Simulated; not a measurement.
# Sb4Nd2Ni4, PBE: a self-consistent calculation at fixed positions

Program: an electronic-structure code (development build), plane waves with its own PAW datasets. The cell matches entry 1538980 of the Crystallography Open Database, at 1.024 times its volume per atom.

## Input

Lengths are in Å, energies in eV and positions fractional. Keys for the starting density, mixing and convergence are left out.

```yaml
crystal:
  lattice:
    - [-4.32944918, 4.32944918, 9.98444567]
    - [2.16472459, -2.16472459, 4.99222283]
    - [2.16472459, 2.16472459, -4.99222283]
  atoms:
    - { symbol: Sb, position: [0.1875, 0.375, 0.0], spin: 0.0 }
    - { symbol: Sb, position: [0.6875, 0.375, 0.0], spin: 0.0 }
    - { symbol: Sb, position: [0.3125, 0.625, 0.0], spin: 0.0 }
    - { symbol: Sb, position: [0.8125, 0.625, 0.0], spin: 0.0 }
    - { symbol: Nd, position: [0.0, 0.0, 0.0], spin: 3.0 }
    - { symbol: Nd, position: [0.5, 0.0, 0.0], spin: -3.0 }
    - { symbol: Ni, position: [0.375, 0.25, 0.5], spin: 2.0 }
    - { symbol: Ni, position: [0.875, 0.25, 0.5], spin: -2.0 }
    - { symbol: Ni, position: [0.125, 0.75, 0.5], spin: 2.0 }
    - { symbol: Ni, position: [0.625, 0.75, 0.5], spin: -2.0 }
kpoints:
  mp_grid: { grid: [3, 5, 6], shift: [0.5, 0.0, 0.5] }
magnetization:
  spin_polarized: true
scf:
  occupations: { method: fermi_dirac }
hamiltonian:
  pseudopotentials: { kind: paw }
  xc: pbe
basis:
  ecutwfc: 420
```

## Result

- Free energy: -63963.1806 eV per cell, -6396.3181 eV per atom (its zero depends on the PAW datasets)
- Energy extrapolated to zero smearing: -63963.0199 eV per cell
- Valence electrons: 160
- k-points at the start of the run: 45
- Spin: collinear
- Total spin moment of the cell: about 0.0 μB

Electrons near each atom are the smooth valence density's integral over a sphere (radii in Å: Sb 1.40, Nd 1.40, Ni 1.38). The spheres may overlap, only waves up to 11 Å⁻¹ are summed, and the values aren't ionic charges. The spin moments are the program's own, from other spheres that don't overlap.

| Atom | Electrons | Spin moment, μB |
|---|---|---|
| Sb 1 | 13.58 | 0.00 |
| Sb 2 | 13.58 | 0.00 |
| Sb 3 | 13.58 | 0.00 |
| Sb 4 | 13.58 | 0.00 |
| Nd 5 | 11.62 | 3.31 |
| Nd 6 | 11.62 | -3.31 |
| Ni 7 | 17.87 | 0.01 |
| Ni 8 | 17.87 | -0.01 |
| Ni 9 | 17.87 | -0.01 |
| Ni 10 | 17.87 | 0.01 |

Long-wave Fourier components of the smooth valence density, as its integral over the cell times exp(-iG·r), in electrons:

| h k l | d, Å | Re | Im |
|---|---|---|---|
| 2 1 -1 | 4.992 | -44.1 | 0.00 |
| 2 0 0 | 3.972 | -13.0 | 0.00 |
| 2 0 -1 | 3.972 | -13.0 | 0.00 |
| 0 1 0 | 3.972 | -13.0 | 0.00 |
| 0 1 -1 | 3.972 | -13.0 | 0.00 |
| 0 0 1 | 3.061 | -5.70 | 0.00 |
| 2 -1 0 | 3.061 | -5.71 | 0.00 |
| 4 1 -1 | 2.639 | 33.4 | 0.00 |
| 2 2 -1 | 2.639 | 33.4 | 0.00 |
| 4 1 -2 | 2.639 | 33.4 | 0.00 |
| 2 2 -2 | 2.639 | 33.4 | 0.00 |
| 2 1 0 | 2.610 | 61.5 | 0.00 |
| 4 0 -1 | 2.610 | 61.5 | 0.00 |
| 2 1 -2 | 2.610 | 61.5 | 0.00 |

This state isn't known to be the ground state. An open f shell has many self-consistent states, and a run often ends in a higher one.
